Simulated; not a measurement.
# SbMgCu, PBE: a self-consistent calculation at fixed positions

Program: an electronic-structure code (development build), plane waves with its own PAW datasets. The cell is strained, with displaced atoms. It was generated, and needn't be a real material.

## Input

Lengths are in Å, energies in eV and positions fractional. Keys for the starting density, mixing and convergence are left out.

```yaml
crystal:
  lattice:
    - [-0.017095, 3.009619, 3.077492]
    - [3.047778, -0.016466, 3.076864]
    - [3.057213, 3.018426, -0.025901]
  atoms:
    - { symbol: Sb, position: [0.013572, 0.008268, 0.990158] }
    - { symbol: Mg, position: [0.5134, 0.457437, 0.52899] }
    - { symbol: Cu, position: [0.255151, 0.232142, 0.27323] }
kpoints:
  mp_grid: { grid: [5, 5, 5], shift: [0.0, 0.5, 0.0] }
magnetization:
  spin_polarized: false
scf:
  occupations: { method: fermi_dirac }
  lower_state_search: "off"
hamiltonian:
  pseudopotentials: { kind: paw }
  xc: pbe
basis:
  ecutwfc: 420
```

## Result

- Free energy: -15034.1626 eV per cell, -5011.3875 eV per atom (its zero depends on the PAW datasets)
- Energy extrapolated to zero smearing: -15034.1554 eV per cell
- Valence electrons: 44
- k-points at the start of the run: 63
- Spin: not polarised

Electrons near each atom are the smooth valence density's integral over a sphere (radii in Å: Sb 1.40, Mg 1.40, Cu 1.40). The spheres may overlap, only waves up to 11 Å⁻¹ are summed, and the values aren't ionic charges.

| Atom | Electrons |
|---|---|
| Sb 1 | 13.30 |
| Mg 2 | 9.05 |
| Cu 3 | 18.78 |

Long-wave Fourier components of the smooth valence density, as the integral over the cell of the density times exp(-iG·r), in electrons:

| h k l | d, Å | Re | Im |
|---|---|---|---|
| 0 0 1 | 3.547 | 0.36 | -13.4 |
| 1 0 0 | 3.534 | 1.99 | -15.8 |
| 0 1 0 | 3.533 | 4.49 | -18.0 |
| 1 1 1 | 3.508 | 3.48 | 14.7 |
| 1 1 0 | 3.090 | 1.35 | -1.11 |
| 0 1 1 | 3.061 | 1.45 | 1.21 |
| 1 0 1 | 3.022 | 1.39 | 0.51 |
| 1 0 -1 | 2.184 | 24.4 | 1.03 |
| 0 1 -1 | 2.170 | 23.4 | 4.99 |
| 1 2 1 | 2.165 | 24.2 | 1.36 |
| 1 -1 0 | 2.153 | 23.8 | -4.02 |
| 2 1 1 | 2.152 | 24.1 | -2.68 |
| 1 1 2 | 2.148 | 23.9 | -3.68 |
| 1 1 -1 | 1.866 | 2.50 | -13.4 |

This state isn't known to be the ground state.
